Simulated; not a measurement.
# I2CH2, a composed functional: a self-consistent calculation at fixed positions

Program: an electronic-structure code (development build), plane waves with its own PAW datasets. The cell matches entry 2100677 of the Crystallography Open Database, at 1.032 times its volume per atom.

## Input

Lengths are in Å, energies in eV and positions fractional. Keys for the starting density, mixing and convergence are left out.

```yaml
crystal:
  lattice:
    - [-3.694833, 0.0, 2.398196]
    - [3.694833, 0.0, 2.398196]
    - [0.0, 6.605712, 2.398196]
  atoms:
    - { symbol: I, position: [0.10695, 0.10695, 0.272] }
    - { symbol: I, position: [0.37895, 0.37895, 0.728] }
    - { symbol: C, position: [0.99625, 0.99625, 0.0] }
    - { symbol: H, position: [0.76067, 0.98633, 0.0] }
    - { symbol: H, position: [0.98633, 0.76067, 0.0] }
kpoints:
  mp_grid: { grid: [5, 5, 3], shift: [0.0, 0.0, 0.5] }
magnetization:
  spin_polarized: false
scf:
  occupations: { method: fermi_dirac }
  lower_state_search: "off"
hamiltonian:
  pseudopotentials: { kind: paw }
  xc: { exchange: { b88: 0.34, slater: 0.66 }, correlation: lyp }
basis:
  ecutwfc: 420
```

## Result

- Free energy: -15017.1078 eV per cell, -3003.4216 eV per atom (its zero depends on the PAW datasets)
- Energy extrapolated to zero smearing: -15017.1078 eV per cell
- Valence electrons: 40
- k-points at the start of the run: 24
- Spin: not polarised

Electrons near each atom are the smooth valence density's integral over a sphere (radii in Å: I 1.40, C 1.06, H 0.66). The spheres may overlap, only waves up to 11 Å⁻¹ are summed, and the values aren't ionic charges.

| Atom | Electrons |
|---|---|
| I 1 | 15.08 |
| I 2 | 15.08 |
| C 3 | 4.28 |
| H 4 | 0.95 |
| H 5 | 0.95 |

Long-wave Fourier components of the smooth valence density, as its integral over the cell times exp(-iG·r), in electrons:

| h k l | d, Å | Re | Im |
|---|---|---|---|
| 0 0 1 | 6.606 | 1.15 | 0.00 |
| 0 1 0 | 3.849 | 4.29 | -14.9 |
| 0 1 1 | 3.849 | 4.29 | -14.9 |
| 1 0 0 | 3.849 | 4.29 | -14.9 |
| 1 0 1 | 3.849 | 4.29 | -14.9 |
| 1 -1 0 | 3.695 | 26.4 | 0.00 |
| 0 0 2 | 3.303 | -17.3 | 0.00 |
| 1 -1 1 | 3.225 | -0.12 | 0.00 |
| 1 -1 -1 | 3.225 | -0.12 | 0.00 |
| 0 1 2 | 2.970 | 2.16 | 17.5 |
| 0 1 -1 | 2.970 | 2.16 | 17.5 |
| 1 0 2 | 2.970 | 2.16 | 17.5 |
| 1 0 -1 | 2.970 | 2.16 | 17.5 |
| 1 -1 2 | 2.462 | -14.0 | 0.00 |

This state isn't known to be the ground state.
